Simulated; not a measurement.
# SbPdMn, PBE: a self-consistent calculation at fixed positions

Program: an electronic-structure code (development build), plane waves with its own PAW datasets. The cell is a known structure type with other elements put in, then strained and with its atoms displaced. It was generated, and needn't be a real material.

## Input

Lengths are in Å, energies in eV and positions fractional. Keys for the starting density, mixing and convergence are left out.

```yaml
crystal:
  lattice:
    - [-0.000452, 3.172734, 3.174512]
    - [3.158645, 0.000143, 3.173918]
    - [3.137877, 3.151371, 0.020912]
  atoms:
    - { symbol: Sb, position: [0.010679, 0.006714, 0.010354] }
    - { symbol: Pd, position: [0.25465, 0.252319, 0.236172] }
    - { symbol: Mn, position: [0.491738, 0.508357, 0.507589] }
kpoints:
  mp_grid: { grid: [5, 5, 5], shift: [0.0, 0.0, 0.5] }
magnetization:
  spin_polarized: false
scf:
  occupations: { method: fermi_dirac }
  lower_state_search: "off"
hamiltonian:
  pseudopotentials: { kind: paw }
  xc: pbe
basis:
  ecutwfc: 420
```

## Result

- Free energy: -17354.6592 eV per cell, -5784.8864 eV per atom (its zero depends on the PAW datasets)
- Energy extrapolated to zero smearing: -17354.4992 eV per cell
- Valence electrons: 48
- k-points at the start of the run: 63
- Spin: not polarised

Electrons near each atom are the smooth valence density's integral over a sphere (radii in Å: Sb 1.40, Pd 1.40, Mn 1.40). The spheres may overlap, only waves up to 11 Å⁻¹ are summed, and the values aren't ionic charges.

| Atom | Electrons |
|---|---|
| Sb 1 | 13.08 |
| Pd 2 | 17.41 |
| Mn 3 | 14.09 |

Long-wave Fourier components of the smooth valence density, as its integral over the cell times exp(-iG·r), in electrons:

| h k l | d, Å | Re | Im |
|---|---|---|---|
| 1 0 0 | 3.655 | -1.70 | -14.6 |
| 1 1 1 | 3.654 | -2.04 | 12.1 |
| 0 1 0 | 3.654 | -1.50 | -13.1 |
| 0 0 1 | 3.622 | -0.18 | -13.3 |
| 1 1 0 | 3.164 | 7.75 | -0.47 |
| 1 0 1 | 3.162 | 7.73 | -1.87 |
| 0 1 1 | 3.148 | 7.70 | -2.94 |
| 2 1 1 | 2.244 | 23.5 | -1.43 |
| 1 2 1 | 2.239 | 23.4 | -2.01 |
| 1 -1 0 | 2.239 | 23.6 | 0.58 |
| 0 1 -1 | 2.229 | 23.5 | -0.76 |
| 1 0 -1 | 2.224 | 23.4 | -0.17 |
| 1 1 2 | 2.224 | 23.1 | -1.25 |
| 2 2 1 | 1.913 | -1.88 | -8.00 |

This state isn't known to be the ground state.
